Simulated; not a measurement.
# LaRh8Zn2, PBE: a self-consistent calculation at fixed positions

Program: an electronic-structure code (development build), plane waves with its own PAW datasets. The cell is a crystal's, with a point defect. It was generated, and needn't be a real material.

## Input

Lengths are in Å, energies in eV and positions fractional. Keys for the starting density, mixing and convergence are left out.

```yaml
crystal:
  lattice:
    - [5.112903, 0.00099, -0.003477]
    - [-2.555594, 4.426018, 0.006413]
    - [-0.006192, -2.942283, 8.225702]
  atoms:
    - { symbol: La, position: [0.011594, 0.014356, 0.005624] }
    - { symbol: Rh, position: [0.474742, 0.996033, 0.507393] }
    - { symbol: Rh, position: [0.64163, 0.323656, 0.992544] }
    - { symbol: Rh, position: [0.325078, 0.676119, 0.017848] }
    - { symbol: Rh, position: [0.584652, 0.655124, 0.250902] }
    - { symbol: Rh, position: [0.59894, 0.173957, 0.256191] }
    - { symbol: Rh, position: [0.092979, 0.671835, 0.273352] }
    - { symbol: Rh, position: [0.395072, 0.324841, 0.744533] }
    - { symbol: Rh, position: [0.938622, 0.340585, 0.758813] }
    - { symbol: Zn, position: [0.159016, 0.289804, 0.439073] }
    - { symbol: Zn, position: [0.890403, 0.731081, 0.560016] }
kpoints:
  mp_grid: { grid: [4, 4, 3], shift: [0.5, 0.0, 0.0] }
magnetization:
  spin_polarized: false
scf:
  occupations: { method: fermi_dirac }
  lower_state_search: "off"
hamiltonian:
  pseudopotentials: { kind: paw }
  xc: pbe
basis:
  ecutwfc: 420
```

## Result

- Free energy: -64110.3258 eV per cell, -5828.2114 eV per atom (its zero depends on the PAW datasets)
- Energy extrapolated to zero smearing: -64110.1098 eV per cell
- Valence electrons: 171
- k-points at the start of the run: 24
- Spin: not polarised

Electrons near each atom are the smooth valence density's integral over a sphere (radii in Å: La 1.40, Rh 1.40, Zn 1.40). The spheres may overlap, only waves up to 11 Å⁻¹ are summed, and the values aren't ionic charges.

| Atom | Electrons |
|---|---|
| La 1 | 8.37 |
| Rh 2 | 16.42 |
| Rh 3 | 16.48 |
| Rh 4 | 16.56 |
| Rh 5 | 16.56 |
| Rh 6 | 16.55 |
| Rh 7 | 16.62 |
| Rh 8 | 16.42 |
| Rh 9 | 16.37 |
| Zn 10 | 11.06 |
| Zn 11 | 11.08 |

Long-wave Fourier components of the smooth valence density, as its integral over the cell times exp(-iG·r), in electrons:

| h k l | d, Å | Re | Im |
|---|---|---|---|
| 0 0 1 | 8.229 | 1.52 | -16.4 |
| 1 -1 0 | 4.359 | -18.8 | -8.90 |
| 1 0 0 | 4.359 | -17.9 | -2.17 |
| 0 1 -1 | 4.355 | -44.0 | 1.59 |
| 0 1 0 | 4.170 | -16.6 | -12.1 |
| 1 0 -1 | 4.168 | -10.3 | -9.88 |
| 1 -1 1 | 4.164 | -4.90 | 14.8 |
| 0 0 2 | 4.114 | -5.72 | 2.22 |
| 1 -1 -1 | 3.601 | -3.52 | -7.85 |
| 1 0 1 | 3.598 | -4.32 | 15.4 |
| 0 1 -2 | 3.593 | 9.00 | 14.5 |
| 0 1 1 | 3.299 | 10.7 | -6.02 |
| 1 0 -2 | 3.297 | -7.97 | -11.8 |
| 1 -1 2 | 3.292 | -7.59 | -2.54 |

This state isn't known to be the ground state.
